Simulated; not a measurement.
# In3Au3Eu3, r2SCAN: a self-consistent calculation at fixed positions

Program: an electronic-structure code (development build), plane waves with its own PAW datasets. The cell is a known structure type with other elements put in, at an estimated volume. It was generated, and needn't be a real material.

## Input

Lengths are in Å, energies in eV and positions fractional. Keys for the starting density, mixing and convergence are left out.

```yaml
crystal:
  lattice:
    - [7.8931742, 0.0, 0.0]
    - [-3.9465871, 6.83569072, 0.0]
    - [0.0, 0.0, 3.95687287]
  atoms:
    - { symbol: In, position: [0.245, 0.0, 0.0] }
    - { symbol: In, position: [0.755, 0.755, 0.0] }
    - { symbol: In, position: [0.0, 0.245, 0.0] }
    - { symbol: Au, position: [0.0, 0.0, 0.5] }
    - { symbol: Eu, position: [0.585, 0.0, 0.5] }
    - { symbol: Eu, position: [0.415, 0.415, 0.5] }
    - { symbol: Eu, position: [0.0, 0.585, 0.5] }
    - { symbol: Au, position: [0.3333, 0.6667, 0.0] }
    - { symbol: Au, position: [0.6667, 0.3333, 0.0] }
kpoints:
  mp_grid: { grid: [3, 3, 5], shift: [0.0, 0.0, 0.0] }
magnetization:
  spin_polarized: false
scf:
  occupations: { method: gaussian, width: 0.0174 }
  lower_state_search: standard
hamiltonian:
  pseudopotentials: { kind: paw }
  xc: r2scan
basis:
  ecutwfc: 500
```

## Result

- Free energy: -82651.4427 eV per cell, -9183.4936 eV per atom (its zero depends on the PAW datasets)
- Energy extrapolated to zero smearing: -82651.4411 eV per cell
- Valence electrons: 147
- k-points at the start of the run: 23 (the crystal's symmetry wasn't imposed)
- Spin: not polarised

Electrons near each atom are the smooth valence density's integral over a sphere (radii in Å: In 1.40, Au 1.40, Eu 1.40). The spheres may overlap, only waves up to 11 Å⁻¹ are summed, and the values aren't ionic charges.

| Atom | Electrons |
|---|---|
| In 1 | 11.55 |
| In 2 | 11.55 |
| In 3 | 11.55 |
| Au 4 | 18.05 |
| Eu 5 | 14.69 |
| Eu 6 | 14.69 |
| Eu 7 | 14.69 |
| Au 8 | 17.94 |
| Au 9 | 17.94 |

Long-wave Fourier components of the smooth valence density, as the integral over the cell of the density times exp(-iG·r), in electrons:

| h k l | d, Å | Re | Im |
|---|---|---|---|
| 0 1 0 | 6.836 | 1.52 | 0.00 |
| 1 0 0 | 6.836 | 1.52 | 0.00 |
| 1 -1 0 | 6.836 | 1.50 | 0.00 |
| 0 0 1 | 3.957 | 6.86 | 0.00 |
| 1 1 0 | 3.947 | 19.5 | 4.33 |
| 1 -2 0 | 3.947 | 19.5 | 4.34 |
| 2 -1 0 | 3.947 | 19.5 | -4.33 |
| 0 1 1 | 3.425 | -9.49 | 0.01 |
| 0 1 -1 | 3.425 | -9.50 | -0.01 |
| 1 0 1 | 3.425 | -9.50 | 0.00 |
| 1 0 -1 | 3.425 | -9.49 | 0.01 |
| 1 -1 1 | 3.425 | -9.51 | 0.00 |
| 1 -1 -1 | 3.425 | -9.50 | 0.00 |
| 0 2 0 | 3.418 | 12.5 | 0.01 |

This state isn't known to be the ground state. Spin polarisation was switched off, and a magnetic state may lie much lower.
